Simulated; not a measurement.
# C2BF5, r2SCAN: a self-consistent calculation at fixed positions

Program: an electronic-structure code (development build), plane waves with its own PAW datasets. The system is an isolated atom, molecule or cluster in a periodic box.

## Input

Lengths are in Å, energies in eV and positions fractional. Keys for the starting density, mixing and convergence are left out.

```yaml
crystal:
  lattice:
    - [11.389609, 0.0, 0.0]
    - [0.0, 10.506811, 0.0]
    - [0.0, 0.0, 11.717487]
  atoms:
    - { symbol: C, position: [0.544886625, 0.403998639, 0.403579598], spin: 2.0 }
    - { symbol: C, position: [0.560448511, 0.49031628, 0.515980144], spin: 0.0 }
    - { symbol: B, position: [0.430153295, 0.48796907, 0.579112375], spin: 0.0 }
    - { symbol: F, position: [0.653446428, 0.40833968, 0.352152958], spin: 0.0 }
    - { symbol: F, position: [0.631744973, 0.442581972, 0.58627611], spin: 0.0 }
    - { symbol: F, position: [0.582390782, 0.609254909, 0.476040999], spin: 0.0 }
    - { symbol: F, position: [0.346553572, 0.390745091, 0.553766895], spin: 0.0 }
    - { symbol: F, position: [0.389129605, 0.583338687, 0.647847042], spin: 0.0 }
kpoints:
  mp_grid: { grid: [1, 1, 1], shift: [0.0, 0.0, 0.0] }
magnetization:
  spin_polarized: true
scf:
  occupations: { method: fermi_dirac }
hamiltonian:
  pseudopotentials: { kind: paw }
  xc: r2scan
basis:
  ecutwfc: 500
```

## Result

- Free energy: -4703.4690 eV per cell, -587.9336 eV per atom (its zero depends on the PAW datasets)
- Energy extrapolated to zero smearing: -4703.4690 eV per cell
- Valence electrons: 46
- k-points at the start of the run: 1
- Spin: collinear
- Total spin moment of the cell: about 0.0 μB

Electrons near each atom are the smooth valence density's integral over a sphere (radii in Å: C 1.06, B 1.15, F 0.96). The spheres may overlap, only waves up to 11 Å⁻¹ are summed, and the values aren't ionic charges. The spin moments are the program's own, from other spheres that don't overlap.

| Atom | Electrons | Spin moment, μB |
|---|---|---|
| C 1 | 3.99 | 0.00 |
| C 2 | 5.54 | 0.00 |
| B 3 | 4.43 | 0.00 |
| F 4 | 6.79 | 0.00 |
| F 5 | 6.97 | -0.02 |
| F 6 | 6.86 | 0.02 |
| F 7 | 6.77 | 0.00 |
| F 8 | 6.81 | 0.00 |

Long-wave Fourier components of the smooth valence density, as its integral over the cell times exp(-iG·r), in electrons:

| h k l | d, Å | Re | Im |
|---|---|---|---|
| 0 0 1 | 11.717 | -36.8 | 4.28 |
| 1 0 0 | 11.390 | -33.3 | 5.25 |
| 0 1 0 | 10.507 | -38.2 | -5.31 |
| 1 0 1 | 8.167 | 35.7 | -7.39 |
| 1 0 -1 | 8.167 | 18.3 | -0.97 |
| 0 1 1 | 7.823 | 27.0 | -0.08 |
| 0 1 -1 | 7.823 | 34.0 | 8.31 |
| 1 1 0 | 7.723 | 29.6 | -2.69 |
| 1 -1 0 | 7.723 | 26.0 | -7.01 |
| 1 1 1 | 6.448 | -26.3 | 4.63 |
| 1 1 -1 | 6.448 | -17.8 | 0.08 |
| 1 -1 1 | 6.448 | -32.3 | 9.63 |
| 1 -1 -1 | 6.448 | -13.4 | 1.43 |
| 0 0 2 | 5.859 | 16.3 | -7.33 |

This state isn't known to be the ground state.
